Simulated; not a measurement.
# Si2Te4, PBE: a self-consistent calculation at fixed positions

Program: an electronic-structure code (development build), plane waves with its own PAW datasets. The cell is strained, with displaced atoms. It was generated, and needn't be a real material.

## Input

Lengths are in Å, energies in eV and positions fractional. Keys for the starting density, mixing and convergence are left out.

```yaml
crystal:
  lattice:
    - [6.484084, 3.366484, 0.0424]
    - [-2.38821, 3.759397, 0.210295]
    - [-0.13161, 0.30471, 6.956742]
  atoms:
    - { symbol: Si, position: [0.004519, 0.947207, 0.973165] }
    - { symbol: Si, position: [0.50187, 0.50501, 0.000928] }
    - { symbol: Te, position: [0.145829, 0.518836, 0.270912] }
    - { symbol: Te, position: [0.622102, 0.977245, 0.259197] }
    - { symbol: Te, position: [0.354084, 0.004098, 0.733868] }
    - { symbol: Te, position: [0.841875, 0.495551, 0.724535] }
kpoints:
  mp_grid: { grid: [3, 4, 3], shift: [0.5, 0.5, 0.5] }
magnetization:
  spin_polarized: false
scf:
  occupations: { method: fermi_dirac }
  lower_state_search: "off"
hamiltonian:
  pseudopotentials: { kind: paw }
  xc: pbe
basis:
  ecutwfc: 420
```

## Result

- Free energy: -29188.4445 eV per cell, -4864.7408 eV per atom (its zero depends on the PAW datasets)
- Energy extrapolated to zero smearing: -29188.3365 eV per cell
- Valence electrons: 72
- k-points at the start of the run: 18
- Spin: not polarised

Electrons near each atom are the smooth valence density's integral over a sphere (radii in Å: Si 1.40, Te 1.40). The spheres may overlap, only waves up to 11 Å⁻¹ are summed, and the values aren't ionic charges.

| Atom | Electrons |
|---|---|
| Si 1 | 2.66 |
| Si 2 | 2.67 |
| Te 3 | 13.86 |
| Te 4 | 13.87 |
| Te 5 | 13.88 |
| Te 6 | 13.88 |

Long-wave Fourier components of the smooth valence density, as its integral over the cell times exp(-iG·r), in electrons:

| h k l | d, Å | Re | Im |
|---|---|---|---|
| 1 0 0 | 7.277 | -2.49 | -0.87 |
| 0 0 1 | 6.933 | -0.29 | 0.38 |
| 1 0 1 | 5.064 | -2.55 | 1.14 |
| 1 0 -1 | 4.976 | 0.82 | -0.91 |
| 0 1 0 | 4.422 | -0.14 | 3.27 |
| 1 -1 0 | 3.936 | -24.7 | -2.03 |
| 0 1 1 | 3.900 | 4.79 | 0.69 |
| 1 1 0 | 3.640 | -23.8 | -1.64 |
| 2 0 0 | 3.639 | -6.57 | -1.03 |
| 0 1 -1 | 3.577 | -1.99 | 0.03 |
| 1 -1 -1 | 3.539 | -27.5 | -1.59 |
| 0 0 2 | 3.466 | -38.0 | -1.01 |
| 1 1 1 | 3.345 | 36.1 | 3.00 |
| 1 -1 1 | 3.317 | 36.8 | 2.14 |

This state isn't known to be the ground state.
